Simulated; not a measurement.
# TmPd2IrSi, a composed functional +U: a self-consistent calculation at fixed positions

Program: an electronic-structure code (development build), plane waves with its own PAW datasets. The cell is a crystal's, with a point defect. It was generated, and needn't be a real material.

## Input

Lengths are in Å, energies in eV and positions fractional. Keys for the starting density, mixing and convergence are left out.

```yaml
crystal:
  lattice:
    - [4.161113, -0.007457, 0.028551]
    - [-0.007457, 4.226894, -0.020476]
    - [0.028551, -0.020476, 4.186034]
  symmetry: { detect: false, time_reversal: true }
  atoms:
    - { symbol: Tm, position: [0.987333, 0.007411, 0.015566] }
    - { symbol: Pd, position: [0.01522, 0.498702, 0.483814] }
    - { symbol: Pd, position: [0.504174, 0.00449, 0.475775] }
    - { symbol: Ir, position: [0.490608, 0.497758, 0.994721] }
    - { symbol: Si, position: [0.507181, 0.497906, 0.497526] }
kpoints:
  mp_grid: { grid: [4, 4, 4], shift: [0.0, 0.5, 0.5] }
magnetization:
  spin_polarized: false
scf:
  occupations: { method: methfessel_paxton, width: 0.0683 }
hamiltonian:
  pseudopotentials: { kind: paw }
  xc: { exchange: r2scan, correlation: pbesol }
  hubbard:
    projectors: all-electron-ortho-atomic
    sites: [{ species: Tm, l: f, u_eff: 6.69 }]
basis:
  ecutwfc: 500
```

## Result

- Free energy: -39522.5175 eV per cell, -7904.5035 eV per atom (its zero depends on the PAW datasets)
- Energy extrapolated to zero smearing: -39522.5173 eV per cell
- Valence electrons: 80
- k-points at the start of the run: 32
- Spin: not polarised

Electrons near each atom are the smooth valence density's integral over a sphere (radii in Å: Tm 1.40, Pd 1.40, Ir 1.40, Si 1.40). The spheres may overlap, only waves up to 11 Å⁻¹ are summed, and the values aren't ionic charges.

| Atom | Electrons |
|---|---|
| Tm 1 | 20.92 |
| Pd 2 | 17.99 |
| Pd 3 | 17.94 |
| Ir 4 | 16.63 |
| Si 5 | 6.53 |

Eigenvalues of the Hubbard occupation matrices (for one spin):

- Tm 1 4f: 0.16 1.00 1.00 1.00 1.00 1.00 1.00

Long-wave Fourier components of the smooth valence density, as its integral over the cell times exp(-iG·r), in electrons:

| h k l | d, Å | Re | Im |
|---|---|---|---|
| 0 1 0 | 4.227 | 3.30 | -1.60 |
| 0 0 1 | 4.186 | 0.78 | -5.03 |
| 1 0 0 | 4.161 | 3.27 | -0.19 |
| 0 1 -1 | 2.989 | 6.84 | 2.02 |
| 1 0 1 | 2.971 | 6.67 | 0.14 |
| 1 -1 0 | 2.970 | 3.28 | 3.53 |
| 1 1 0 | 2.960 | 3.37 | 2.85 |
| 0 1 1 | 2.960 | 6.56 | -2.86 |
| 1 0 -1 | 2.931 | 6.49 | 2.65 |
| 1 -1 1 | 2.442 | 40.1 | 2.47 |
| 1 1 1 | 2.420 | 39.8 | 0.99 |
| 1 1 -1 | 2.413 | 39.3 | -1.66 |
| 1 -1 -1 | 2.404 | 39.0 | -0.23 |
| 0 2 0 | 2.113 | 34.6 | -1.27 |

This state isn't known to be the ground state.
